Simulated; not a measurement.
# H4As4Na4, a composed functional: a self-consistent calculation at fixed positions

Program: an electronic-structure code (development build), plane waves with its own PAW datasets. The cell is a known structure type with other elements put in, then strained and with its atoms displaced. It was generated, and needn't be a real material.

## Input

Lengths are in Å, energies in eV and positions fractional. Keys for the starting density, mixing and convergence are left out.

```yaml
crystal:
  lattice:
    - [7.053917, 0.02003, -0.033825]
    - [0.011821, 4.054591, 0.003784]
    - [-0.035914, 0.006808, 6.814392]
  atoms:
    - { symbol: H, position: [0.343997, 0.749249, 0.059794] }
    - { symbol: H, position: [0.148604, 0.238101, 0.57571] }
    - { symbol: H, position: [0.850186, 0.70844, 0.434202] }
    - { symbol: H, position: [0.634524, 0.236867, 0.919029] }
    - { symbol: As, position: [0.717552, 0.776488, 0.12612] }
    - { symbol: As, position: [0.786877, 0.266049, 0.618218] }
    - { symbol: As, position: [0.222506, 0.732355, 0.396774] }
    - { symbol: As, position: [0.2592, 0.254575, 0.887902] }
    - { symbol: Na, position: [0.464502, 0.730735, 0.680416] }
    - { symbol: Na, position: [0.994245, 0.260519, 0.184456] }
    - { symbol: Na, position: [0.981631, 0.761908, 0.830059] }
    - { symbol: Na, position: [0.533807, 0.263195, 0.337374] }
kpoints:
  mp_grid: { grid: [3, 5, 3], shift: [0.0, 0.5, 0.5] }
magnetization:
  spin_polarized: false
scf:
  occupations: { method: cold, width: 0.0196 }
  lower_state_search: "off"
hamiltonian:
  pseudopotentials: { kind: paw }
  xc: { exchange: { pbe: 0.65, b88: 0.35 }, correlation: pbe }
basis:
  ecutwfc: 420
```

## Result

- Free energy: -25445.3209 eV per cell, -2120.4434 eV per atom (its zero depends on the PAW datasets)
- Energy extrapolated to zero smearing: -25445.3207 eV per cell
- Valence electrons: 100
- k-points at the start of the run: 23
- Spin: not polarised

Electrons near each atom are the smooth valence density's integral over a sphere (radii in Å: H 0.66, As 1.40, Na 1.40). The spheres may overlap, only waves up to 11 Å⁻¹ are summed, and the values aren't ionic charges.

| Atom | Electrons |
|---|---|
| H 1 | 0.47 |
| H 2 | 0.48 |
| H 3 | 0.48 |
| H 4 | 0.47 |
| As 5 | 13.79 |
| As 6 | 13.78 |
| As 7 | 13.75 |
| As 8 | 13.78 |
| Na 9 | 8.43 |
| Na 10 | 8.40 |
| Na 11 | 8.42 |
| Na 12 | 8.45 |

Long-wave Fourier components of the smooth valence density, as its integral over the cell times exp(-iG·r), in electrons:

| h k l | d, Å | Re | Im |
|---|---|---|---|
| 1 0 0 | 7.054 | 2.25 | 0.69 |
| 0 0 1 | 6.814 | -1.45 | 0.36 |
| 1 0 -1 | 4.926 | 2.36 | -0.95 |
| 1 0 1 | 4.876 | 9.58 | 1.43 |
| 0 1 0 | 4.054 | -2.41 | -0.23 |
| 2 0 0 | 3.527 | -15.4 | 0.31 |
| 1 1 0 | 3.524 | 2.86 | 0.05 |
| 1 -1 0 | 3.506 | -1.76 | 4.34 |
| 0 1 1 | 3.487 | 8.89 | -0.90 |
| 0 1 -1 | 3.481 | -1.45 | 0.70 |
| 0 0 2 | 3.407 | -8.95 | 1.21 |
| 2 0 -1 | 3.145 | 14.1 | -1.09 |
| 1 1 -1 | 3.134 | -32.7 | -1.00 |
| 1 -1 -1 | 3.126 | 27.8 | 1.15 |

This state isn't known to be the ground state.
